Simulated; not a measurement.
# Na4H4, PBE: a self-consistent calculation at fixed positions

Program: an electronic-structure code (development build), plane waves with its own PAW datasets. The cell is strained, with displaced atoms. It was generated, and needn't be a real material.

## Input

Lengths are in Å, energies in eV and positions fractional. Keys for the starting density, mixing and convergence are left out.

```yaml
crystal:
  lattice:
    - [-2.440915, 4.898841, 2.469646]
    - [2.406775, -2.473698, 4.953707]
    - [2.454337, 2.469157, -0.026052]
  atoms:
    - { symbol: Na, position: [0.994436, 0.991666, 0.008426] }
    - { symbol: Na, position: [0.003587, 0.494206, 0.522761] }
    - { symbol: Na, position: [0.501828, 0.744326, 0.75027] }
    - { symbol: Na, position: [0.498377, 0.229945, 0.244167] }
    - { symbol: H, position: [0.256645, 0.373195, 0.877308] }
    - { symbol: H, position: [0.251677, 0.881824, 0.387887] }
    - { symbol: H, position: [0.740071, 0.121847, 0.631881] }
    - { symbol: H, position: [0.758061, 0.620486, 0.104113] }
kpoints:
  mp_grid: { grid: [3, 3, 5], shift: [0.5, 0.5, 0.0] }
magnetization:
  spin_polarized: false
scf:
  occupations: { method: fermi_dirac }
  lower_state_search: "off"
hamiltonian:
  pseudopotentials: { kind: paw }
  xc: pbe
basis:
  ecutwfc: 420
```

## Result

- Free energy: -6010.6683 eV per cell, -751.3335 eV per atom (its zero depends on the PAW datasets)
- Energy extrapolated to zero smearing: -6010.6683 eV per cell
- Valence electrons: 40
- k-points at the start of the run: 23
- Spin: not polarised

Electrons near each atom are the smooth valence density's integral over a sphere (radii in Å: Na 1.40, H 0.66). The spheres may overlap, only waves up to 11 Å⁻¹ are summed, and the values aren't ionic charges.

| Atom | Electrons |
|---|---|
| Na 1 | 8.25 |
| Na 2 | 8.25 |
| Na 3 | 8.25 |
| Na 4 | 8.27 |
| H 5 | 0.62 |
| H 6 | 0.62 |
| H 7 | 0.62 |
| H 8 | 0.62 |

Long-wave Fourier components of the smooth valence density, as its integral over the cell times exp(-iG·r), in electrons:

| h k l | d, Å | Re | Im |
|---|---|---|---|
| 0 1 0 | 5.958 | 0.75 | 0.14 |
| 1 0 0 | 5.673 | -0.08 | 0.10 |
| 1 -1 0 | 4.486 | -0.53 | 0.20 |
| 1 1 0 | 3.813 | -0.93 | 0.53 |
| 0 0 1 | 3.331 | 0.39 | 0.79 |
| 1 0 1 | 3.325 | -0.34 | 1.07 |
| 1 -1 1 | 2.984 | 0.02 | -0.95 |
| 0 2 0 | 2.979 | 0.30 | -0.95 |
| 0 1 1 | 2.948 | -0.17 | -2.01 |
| 0 1 -1 | 2.869 | 22.8 | 2.67 |
| 2 0 0 | 2.837 | 22.9 | 0.21 |
| 1 -2 0 | 2.832 | 22.7 | -3.12 |
| 1 1 1 | 2.829 | 22.8 | 0.68 |
| 2 -1 0 | 2.738 | 0.38 | 0.43 |

This state isn't known to be the ground state.
